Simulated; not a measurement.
# PtTl2Pb6, r2SCAN: a self-consistent calculation at fixed positions

Program: an electronic-structure code (development build), plane waves with its own PAW datasets. The cell is a known structure type with other elements put in, at an estimated volume. It was generated, and needn't be a real material.

## Input

Lengths are in Å, energies in eV and positions fractional. Keys for the starting density, mixing and convergence are left out.

```yaml
crystal:
  lattice:
    - [0.0, 5.131521, 5.131521]
    - [5.131521, 0.0, 5.131521]
    - [5.131521, 5.131521, 0.0]
  atoms:
    - { symbol: Pt, position: [0.0, 0.0, 0.0] }
    - { symbol: Tl, position: [0.25, 0.25, 0.25] }
    - { symbol: Tl, position: [0.75, 0.75, 0.75] }
    - { symbol: Pb, position: [0.765, 0.235, 0.235] }
    - { symbol: Pb, position: [0.235, 0.765, 0.235] }
    - { symbol: Pb, position: [0.235, 0.765, 0.765] }
    - { symbol: Pb, position: [0.765, 0.235, 0.765] }
    - { symbol: Pb, position: [0.235, 0.235, 0.765] }
    - { symbol: Pb, position: [0.765, 0.765, 0.235] }
kpoints:
  mp_grid: { grid: [3, 3, 3], shift: [0.0, 0.0, 0.0] }
magnetization:
  spin_polarized: false
scf:
  occupations: { method: cold, width: 0.1009 }
  lower_state_search: "off"
hamiltonian:
  pseudopotentials: { kind: paw }
  xc: r2scan
basis:
  ecutwfc: 500
```

## Result

- Free energy: -106974.6790 eV per cell, -11886.0754 eV per atom (its zero depends on the PAW datasets)
- Energy extrapolated to zero smearing: -106974.6790 eV per cell
- Valence electrons: 128
- k-points at the start of the run: 4
- Spin: not polarised

Electrons near each atom are the smooth valence density's integral over a sphere (radii in Å: Pt 1.40, Tl 1.40, Pb 1.40). The spheres may overlap, only waves up to 11 Å⁻¹ are summed, and the values aren't ionic charges.

| Atom | Electrons |
|---|---|
| Pt 1 | 18.15 |
| Tl 2 | 11.22 |
| Tl 3 | 11.22 |
| Pb 4 | 12.16 |
| Pb 5 | 12.16 |
| Pb 6 | 12.16 |
| Pb 7 | 12.16 |
| Pb 8 | 12.16 |
| Pb 9 | 12.16 |

Long-wave Fourier components of the smooth valence density, as its integral over the cell times exp(-iG·r), in electrons:

| h k l | d, Å | Re | Im |
|---|---|---|---|
| 0 0 1 | 5.925 | 22.1 | 0.00 |
| 0 1 0 | 5.925 | 22.1 | 0.00 |
| 1 0 0 | 5.925 | 22.1 | 0.00 |
| 1 1 1 | 5.925 | 22.1 | 0.00 |
| 0 1 1 | 5.131 | 17.0 | 0.00 |
| 1 0 1 | 5.131 | 17.0 | 0.00 |
| 1 1 0 | 5.131 | 17.0 | 0.00 |
| 1 2 1 | 3.628 | 12.1 | 0.00 |
| 2 1 1 | 3.628 | 12.1 | 0.00 |
| 0 1 -1 | 3.628 | 12.1 | 0.00 |
| 1 0 -1 | 3.628 | 12.1 | 0.00 |
| 1 1 2 | 3.628 | 12.1 | 0.00 |
| 1 -1 0 | 3.628 | 12.1 | 0.00 |
| 0 1 2 | 3.094 | 9.94 | 0.00 |

This state isn't known to be the ground state.
